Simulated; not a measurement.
# Ba2CrO2, a composed functional: a self-consistent calculation at fixed positions

Program: an electronic-structure code (development build), plane waves with its own PAW datasets. The cell is a known structure type with other elements put in, at an estimated volume. It was generated, and needn't be a real material.

## Input

Lengths are in Å, energies in eV and positions fractional. Keys for the starting density, mixing and convergence are left out.

```yaml
crystal:
  lattice:
    - [0.0, 3.993389, 0.0]
    - [3.993389, 0.0, 0.0]
    - [1.996695, 1.996695, -6.485115]
  atoms:
    - { symbol: Ba, position: [0.6574, 0.6574, 0.6852], spin: 0.0 }
    - { symbol: Ba, position: [0.3426, 0.3426, 0.3148], spin: 0.0 }
    - { symbol: Cr, position: [0.0, 0.0, 0.0], spin: 3.0 }
    - { symbol: O, position: [0.8686, 0.8686, 0.2628], spin: 0.0 }
    - { symbol: O, position: [0.1314, 0.1314, 0.7372], spin: 0.0 }
kpoints:
  mp_grid: { grid: [3, 3, 2], shift: [0, 0, 0] }
magnetization:
  spin_polarized: true
scf:
  occupations: { method: fermi_dirac }
hamiltonian:
  pseudopotentials: { kind: paw }
  xc:
    exchange: pbe
    correlation: pbe
    exx: { coeff: 0.119, omega: 0.188 }
basis:
  ecutwfc: 420
```

## Result

The hybrid ran on the mesh above. Its free energy and density were then corrected to a 5×5×3 mesh, by adding the change that a PBE run showed between the two meshes.

- Free energy: -16418.1527 eV per cell, -3283.6305 eV per atom (its zero depends on the PAW datasets)
- Valence electrons: 46
- k-points at the start of the run: 8
- Spin: collinear
- Total spin moment of the cell: about 3.3 μB

Electrons near each atom are the smooth valence density's integral over a sphere (radii in Å: Ba 1.40, Cr 1.40, O 0.95). The spheres may overlap, only waves up to 11 Å⁻¹ are summed, and the values aren't ionic charges. The spin moments are the program's own, from other spheres that don't overlap.

| Atom | Electrons | Spin moment, μB |
|---|---|---|
| Ba 1 | 7.44 | 0.02 |
| Ba 2 | 7.44 | 0.02 |
| Cr 3 | 14.60 | 2.12 |
| O 4 | 5.76 | -0.02 |
| O 5 | 5.76 | -0.02 |

Long-wave Fourier components of the smooth valence density, as its integral over the cell times exp(-iG·r), in electrons:

| h k l | d, Å | Re | Im |
|---|---|---|---|
| 0 0 1 | 6.485 | 5.76 | 0.00 |
| 0 1 0 | 3.817 | 12.2 | 0.00 |
| 0 1 1 | 3.817 | 12.2 | 0.00 |
| 1 0 1 | 3.817 | 12.2 | 0.00 |
| 1 0 0 | 3.817 | 12.2 | 0.00 |
| 0 0 2 | 3.243 | -4.88 | 0.00 |
| 0 1 2 | 2.933 | 8.64 | 0.00 |
| 0 1 -1 | 2.933 | 8.63 | 0.00 |
| 1 0 2 | 2.933 | 8.64 | 0.00 |
| 1 0 -1 | 2.933 | 8.63 | 0.00 |
| 1 1 1 | 2.824 | 23.7 | 0.00 |
| 1 -1 0 | 2.824 | 23.7 | 0.00 |
| 1 -1 1 | 2.589 | 5.61 | 0.00 |
| 1 -1 -1 | 2.589 | 5.61 | 0.00 |

This state isn't known to be the ground state.
